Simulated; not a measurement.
# IrCd2Na3O6, r2SCAN: a self-consistent calculation at fixed positions

Program: an electronic-structure code (development build), plane waves with its own PAW datasets. The cell is strained, with displaced atoms. It was generated, and needn't be a real material.

## Input

Lengths are in Å, energies in eV and positions fractional. Keys for the starting density, mixing and convergence are left out.

```yaml
crystal:
  lattice:
    - [2.871953, 4.974407, 0.044427]
    - [2.89049, -4.985138, -0.074354]
    - [2.003437, -0.068607, -5.429171]
  atoms:
    - { symbol: Ir, position: [0.012793, 0.975545, 0.006845] }
    - { symbol: Cd, position: [0.673637, 0.33617, 0.010025] }
    - { symbol: Cd, position: [0.354113, 0.688194, 0.969314] }
    - { symbol: Na, position: [0.519576, 0.512, 0.472043] }
    - { symbol: Na, position: [0.830407, 0.14793, 0.497015] }
    - { symbol: Na, position: [0.18703, 0.836322, 0.478382] }
    - { symbol: O, position: [0.595496, 0.896259, 0.247559] }
    - { symbol: O, position: [0.068624, 0.366456, 0.793484] }
    - { symbol: O, position: [0.373841, 0.078081, 0.782669] }
    - { symbol: O, position: [0.933589, 0.624258, 0.214424] }
    - { symbol: O, position: [0.767716, 0.769429, 0.787715] }
    - { symbol: O, position: [0.223429, 0.228524, 0.211175] }
kpoints:
  mp_grid: { grid: [4, 4, 4], shift: [0.5, 0.0, 0.0] }
magnetization:
  spin_polarized: false
scf:
  occupations: { method: fermi_dirac, width: 0.1238 }
  lower_state_search: "off"
hamiltonian:
  pseudopotentials: { kind: paw }
  xc: r2scan
basis:
  ecutwfc: 500
```

## Result

- Free energy: -36361.8588 eV per cell, -3030.1549 eV per atom (its zero depends on the PAW datasets)
- Energy extrapolated to zero smearing: -36361.6803 eV per cell
- Valence electrons: 120
- k-points at the start of the run: 32
- Spin: not polarised

Electrons near each atom are the smooth valence density's integral over a sphere (radii in Å: Ir 1.40, Cd 1.40, Na 1.40, O 0.95). The spheres may overlap, only waves up to 11 Å⁻¹ are summed, and the values aren't ionic charges.

| Atom | Electrons |
|---|---|
| Ir 1 | 16.01 |
| Cd 2 | 18.69 |
| Cd 3 | 18.74 |
| Na 4 | 8.49 |
| Na 5 | 8.41 |
| Na 6 | 8.40 |
| O 7 | 5.59 |
| O 8 | 5.58 |
| O 9 | 5.65 |
| O 10 | 5.69 |
| O 11 | 5.62 |
| O 12 | 5.60 |

Long-wave Fourier components of the smooth valence density, as its integral over the cell times exp(-iG·r), in electrons:

| h k l | d, Å | Re | Im |
|---|---|---|---|
| 0 0 1 | 5.418 | 31.2 | -1.19 |
| 1 -1 0 | 4.979 | -0.12 | -2.04 |
| 1 0 0 | 4.754 | -2.50 | 0.24 |
| 0 1 0 | 4.734 | 2.15 | 4.71 |
| 0 1 1 | 4.312 | -3.14 | 1.10 |
| 1 0 1 | 4.257 | 1.57 | -1.40 |
| 1 -1 -1 | 3.710 | 0.82 | -2.29 |
| 1 -1 1 | 3.623 | -6.58 | -5.25 |
| 1 0 -1 | 3.139 | -5.12 | -0.13 |
| 0 1 -1 | 3.107 | -3.79 | 0.71 |
| 1 1 1 | 2.846 | 12.7 | -3.19 |
| 2 -1 0 | 2.833 | 14.0 | -2.54 |
| 1 -2 0 | 2.821 | 14.2 | 0.17 |
| 0 1 2 | 2.762 | -11.1 | -0.43 |

This state isn't known to be the ground state.
